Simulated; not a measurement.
# Si2C4B4, r2SCAN: a self-consistent calculation at fixed positions

Program: an electronic-structure code (development build), plane waves with its own PAW datasets. The cell is a known structure type with other elements put in, then strained and with its atoms displaced. It was generated, and needn't be a real material.

## Input

Lengths are in Å, energies in eV and positions fractional. Keys for the starting density, mixing and convergence are left out.

```yaml
crystal:
  lattice:
    - [4.84838, -0.002066, -0.006893]
    - [-0.002066, 4.841356, 0.00118]
    - [-0.004911, 0.000841, 3.465407]
  atoms:
    - { symbol: Si, position: [0.020655, 0.011411, 0.028545] }
    - { symbol: Si, position: [0.465648, 0.529822, 0.021608] }
    - { symbol: C, position: [0.143933, 0.646906, 0.523978] }
    - { symbol: C, position: [0.339979, 0.137552, 0.495931] }
    - { symbol: C, position: [0.814764, 0.347553, 0.46388] }
    - { symbol: C, position: [0.654299, 0.858986, 0.525418] }
    - { symbol: B, position: [0.370513, 0.891042, 0.480747] }
    - { symbol: B, position: [0.115739, 0.327036, 0.542095] }
    - { symbol: B, position: [0.645488, 0.166191, 0.505267] }
    - { symbol: B, position: [0.850738, 0.643905, 0.495914] }
kpoints:
  mp_grid: { grid: [4, 4, 5], shift: [0.5, 0.0, 0.0] }
magnetization:
  spin_polarized: false
scf:
  occupations: { method: fermi_dirac }
  lower_state_search: "off"
hamiltonian:
  pseudopotentials: { kind: paw }
  xc: r2scan
basis:
  ecutwfc: 500
```

## Result

- Free energy: -2895.5348 eV per cell, -289.5535 eV per atom (its zero depends on the PAW datasets)
- Energy extrapolated to zero smearing: -2895.5141 eV per cell
- Valence electrons: 36
- k-points at the start of the run: 40
- Spin: not polarised

Electrons near each atom are the smooth valence density's integral over a sphere (radii in Å: Si 1.40, C 1.06, B 1.15). The spheres may overlap, only waves up to 11 Å⁻¹ are summed, and the values aren't ionic charges.

| Atom | Electrons |
|---|---|
| Si 1 | 3.15 |
| Si 2 | 3.05 |
| C 3 | 4.48 |
| C 4 | 5.07 |
| C 5 | 5.02 |
| C 6 | 4.78 |
| B 7 | 5.10 |
| B 8 | 4.34 |
| B 9 | 4.99 |
| B 10 | 4.65 |

Long-wave Fourier components of the smooth valence density, as its integral over the cell times exp(-iG·r), in electrons:

| h k l | d, Å | Re | Im |
|---|---|---|---|
| 1 0 0 | 4.848 | -0.19 | 0.07 |
| 0 1 0 | 4.841 | 0.84 | -0.51 |
| 0 0 1 | 3.465 | -15.1 | 0.00 |
| 1 -1 0 | 3.427 | -3.72 | -0.62 |
| 1 1 0 | 3.424 | -3.32 | -0.88 |
| 1 0 -1 | 2.823 | -0.16 | -0.93 |
| 0 1 1 | 2.818 | -1.20 | 0.61 |
| 0 1 -1 | 2.817 | -0.04 | 0.53 |
| 1 0 1 | 2.816 | 0.77 | -0.72 |
| 1 -1 -1 | 2.440 | 5.69 | 0.71 |
| 1 1 -1 | 2.438 | 5.54 | 1.03 |
| 1 -1 1 | 2.434 | 4.31 | 1.22 |
| 1 1 1 | 2.434 | 4.05 | -0.33 |
| 2 0 0 | 2.424 | -3.17 | -0.35 |

This state isn't known to be the ground state.
